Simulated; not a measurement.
# Ru2O4, PBE: a self-consistent calculation at fixed positions

Program: an electronic-structure code (development build), plane waves with its own PAW datasets. The cell is a known structure type with other elements put in, at an estimated volume. It was generated, and needn't be a real material.

## Input

Lengths are in Å, energies in eV and positions fractional. Keys for the starting density, mixing and convergence are left out.

```yaml
crystal:
  lattice:
    - [4.494691, 0.0, 0.0]
    - [0.0, 4.494691, 0.0]
    - [0.0, 0.0, 3.179932]
  atoms:
    - { symbol: Ru, position: [0.0, 0.0, 0.0] }
    - { symbol: Ru, position: [0.5, 0.5, 0.5] }
    - { symbol: O, position: [0.3081, 0.3081, 0.0] }
    - { symbol: O, position: [0.1919, 0.8081, 0.5] }
    - { symbol: O, position: [0.6919, 0.6919, 0.0] }
    - { symbol: O, position: [0.8081, 0.1919, 0.5] }
kpoints:
  mp_grid: { grid: [4, 4, 6], shift: [0.0, 0.0, 0.5] }
magnetization:
  spin_polarized: false
scf:
  occupations: { method: fermi_dirac }
  lower_state_search: "off"
hamiltonian:
  pseudopotentials: { kind: paw }
  xc: pbe
basis:
  ecutwfc: 420
```

## Result

- Free energy: -14023.4139 eV per cell, -2337.2357 eV per atom (its zero depends on the PAW datasets)
- Energy extrapolated to zero smearing: -14023.3542 eV per cell
- Valence electrons: 56
- k-points at the start of the run: 18
- Spin: not polarised

Electrons near each atom are the smooth valence density's integral over a sphere (radii in Å: Ru 1.40, O 0.95). The spheres may overlap, only waves up to 11 Å⁻¹ are summed, and the values aren't ionic charges.

| Atom | Electrons |
|---|---|
| Ru 1 | 15.71 |
| Ru 2 | 15.71 |
| O 3 | 5.71 |
| O 4 | 5.71 |
| O 5 | 5.71 |
| O 6 | 5.71 |

Long-wave Fourier components of the smooth valence density, as its integral over the cell times exp(-iG·r), in electrons:

| h k l | d, Å | Re | Im |
|---|---|---|---|
| 1 1 0 | 3.178 | 22.2 | 0.00 |
| 1 -1 0 | 3.178 | 22.2 | 0.00 |
| 0 1 1 | 2.596 | 10.8 | 0.00 |
| 0 1 -1 | 2.596 | 10.8 | 0.00 |
| 1 0 1 | 2.596 | 10.8 | 0.00 |
| 1 0 -1 | 2.596 | 10.8 | 0.00 |
| 1 1 1 | 2.248 | -12.0 | 0.00 |
| 1 1 -1 | 2.248 | -12.0 | 0.00 |
| 1 -1 1 | 2.248 | 12.0 | 0.00 |
| 1 -1 -1 | 2.248 | 12.0 | 0.00 |
| 0 2 0 | 2.247 | 3.57 | 0.00 |
| 2 0 0 | 2.247 | 3.57 | 0.00 |
| 1 2 0 | 2.010 | 7.59 | 0.00 |
| 1 -2 0 | 2.010 | -7.59 | 0.00 |

This state isn't known to be the ground state.
